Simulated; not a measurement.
# Rb4F6P2, PBE: a self-consistent calculation at fixed positions

Program: an electronic-structure code (development build), plane waves with its own PAW datasets. The cell is a known structure type with other elements put in, then strained and with its atoms displaced. It was generated, and needn't be a real material.

## Input

Lengths are in Å, energies in eV and positions fractional. Keys for the starting density, mixing and convergence are left out.

```yaml
crystal:
  lattice:
    - [5.332793, 3.583425, -0.037169]
    - [5.421122, -3.713826, 0.02189]
    - [0.008541, 0.048742, -6.012974]
  atoms:
    - { symbol: Rb, position: [0.472064, 0.199972, 0.750398] }
    - { symbol: Rb, position: [0.527203, 0.80473, 0.252697] }
    - { symbol: Rb, position: [0.806079, 0.531673, 0.748809] }
    - { symbol: Rb, position: [0.196859, 0.476429, 0.237664] }
    - { symbol: F, position: [0.365479, 0.638837, 0.844997] }
    - { symbol: F, position: [0.646125, 0.358995, 0.349529] }
    - { symbol: F, position: [0.13315, 0.132285, 0.001031] }
    - { symbol: F, position: [0.861343, 0.870208, 0.497516] }
    - { symbol: F, position: [0.858949, 0.872175, 0.009294] }
    - { symbol: F, position: [0.134635, 0.131641, 0.498173] }
    - { symbol: P, position: [0.092292, 0.907221, 0.748867] }
    - { symbol: P, position: [0.905809, 0.093839, 0.24385] }
kpoints:
  mp_grid: { grid: [3, 3, 3], shift: [0.0, 0.5, 0.5] }
magnetization:
  spin_polarized: false
scf:
  occupations: { method: fermi_dirac }
  lower_state_search: "off"
hamiltonian:
  pseudopotentials: { kind: paw }
  xc: pbe
basis:
  ecutwfc: 420
```

## Result

- Free energy: -19430.9981 eV per cell, -1619.2498 eV per atom (its zero depends on the PAW datasets)
- Energy extrapolated to zero smearing: -19430.8873 eV per cell
- Valence electrons: 88
- k-points at the start of the run: 14
- Spin: not polarised

Electrons near each atom are the smooth valence density's integral over a sphere (radii in Å: Rb 1.40, F 0.96, P 1.39). The spheres may overlap, only waves up to 11 Å⁻¹ are summed, and the values aren't ionic charges.

| Atom | Electrons |
|---|---|
| Rb 1 | 7.48 |
| Rb 2 | 7.48 |
| Rb 3 | 7.48 |
| Rb 4 | 7.48 |
| F 5 | 6.67 |
| F 6 | 6.68 |
| F 7 | 6.67 |
| F 8 | 6.66 |
| F 9 | 6.67 |
| F 10 | 6.66 |
| P 11 | 4.13 |
| P 12 | 4.21 |

Long-wave Fourier components of the smooth valence density, as its integral over the cell times exp(-iG·r), in electrons:

| h k l | d, Å | Re | Im |
|---|---|---|---|
| 0 1 0 | 6.106 | 6.67 | 0.05 |
| 0 0 1 | 6.012 | 0.33 | -0.42 |
| 1 0 0 | 5.970 | 6.02 | 0.58 |
| 1 1 0 | 5.376 | 4.38 | -0.08 |
| 0 1 -1 | 4.310 | 1.46 | 5.68 |
| 1 0 1 | 4.268 | 2.50 | -6.27 |
| 0 1 1 | 4.259 | -2.07 | 4.40 |
| 1 0 -1 | 4.205 | -2.26 | -5.10 |
| 1 1 1 | 4.014 | 0.04 | 0.51 |
| 1 1 -1 | 4.001 | -0.38 | 0.56 |
| 1 -1 0 | 3.647 | 20.1 | 0.74 |
| 1 2 0 | 3.248 | -10.6 | -0.34 |
| 2 1 0 | 3.186 | -11.5 | -0.30 |
| 1 -1 1 | 3.141 | 11.9 | 7.30 |

This state isn't known to be the ground state.
